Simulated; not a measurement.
# Pt2Zn2Co4Mn4, r2SCAN: a self-consistent calculation at fixed positions

Program: an electronic-structure code (development build), plane waves with its own PAW datasets. The cell is a stack of two films. It was generated, and needn't be a real material.

## Input

Lengths are in Å, energies in eV and positions fractional. Keys for the starting density, mixing and convergence are left out.

```yaml
crystal:
  lattice:
    - [2.769258, 0.031383, -0.03778]
    - [0.036434, 3.265784, -0.022211]
    - [-0.252865, -0.128047, 18.530455]
  atoms:
    - { symbol: Pt, position: [0.064212, 0.056867, 0.049191] }
    - { symbol: Pt, position: [0.071926, 0.108377, 0.232058] }
    - { symbol: Zn, position: [0.53785, 0.523075, 0.13709] }
    - { symbol: Zn, position: [0.508976, 0.591083, 0.319104] }
    - { symbol: Co, position: [0.779665, 0.536589, 0.493737] }
    - { symbol: Co, position: [0.809042, 0.557997, 0.649429] }
    - { symbol: Co, position: [0.851262, 0.555344, 0.795343] }
    - { symbol: Co, position: [0.765652, 0.617781, 0.936824] }
    - { symbol: Mn, position: [0.323173, 0.049903, 0.413568] }
    - { symbol: Mn, position: [0.323471, 0.001526, 0.567738] }
    - { symbol: Mn, position: [0.298685, 0.041599, 0.722681] }
    - { symbol: Mn, position: [0.321746, 0.076968, 0.87005] }
kpoints:
  mp_grid: { grid: [6, 6, 1], shift: [0.0, 0.5, 0.5] }
magnetization:
  spin_polarized: false
scf:
  occupations: { method: methfessel_paxton, width: 0.0399 }
  lower_state_search: "off"
hamiltonian:
  pseudopotentials: { kind: paw }
  xc: r2scan
basis:
  ecutwfc: 500
```

## Result

- Free energy: -67859.0645 eV per cell, -5654.9220 eV per atom (its zero depends on the PAW datasets)
- Energy extrapolated to zero smearing: -67859.0649 eV per cell
- Valence electrons: 188
- k-points at the start of the run: 18
- Spin: not polarised

Electrons near each atom are the smooth valence density's integral over a sphere (radii in Å: Pt 1.40, Zn 1.40, Co 1.39, Mn 1.40). The spheres may overlap, only waves up to 11 Å⁻¹ are summed, and the values aren't ionic charges.

| Atom | Electrons |
|---|---|
| Pt 1 | 16.95 |
| Pt 2 | 17.04 |
| Zn 3 | 11.42 |
| Zn 4 | 11.51 |
| Co 5 | 16.69 |
| Co 6 | 16.72 |
| Co 7 | 16.85 |
| Co 8 | 16.63 |
| Mn 9 | 14.42 |
| Mn 10 | 14.55 |
| Mn 11 | 14.67 |
| Mn 12 | 14.70 |

Long-wave Fourier components of the smooth valence density, as its integral over the cell times exp(-iG·r), in electrons:

| h k l | d, Å | Re | Im |
|---|---|---|---|
| 0 0 1 | 18.524 | -3.46 | 16.7 |
| 0 0 2 | 9.262 | -1.03 | 1.35 |
| 0 0 3 | 6.175 | -8.13 | 3.10 |
| 0 0 4 | 4.631 | 3.26 | 2.23 |
| 0 0 5 | 3.705 | -8.35 | -8.47 |
| 0 1 0 | 3.265 | -1.58 | 4.20 |
| 0 1 -1 | 3.223 | 12.3 | 5.07 |
| 0 1 1 | 3.208 | -7.34 | -9.59 |
| 0 1 -2 | 3.092 | 5.97 | 6.82 |
| 0 0 6 | 3.087 | -8.42 | -0.04 |
| 0 1 2 | 3.067 | -1.58 | 4.59 |
| 0 1 -3 | 2.902 | 11.0 | 10.3 |
| 0 1 3 | 2.871 | -0.25 | 3.25 |
| 1 0 0 | 2.768 | 1.32 | 2.97 |

This state isn't known to be the ground state.
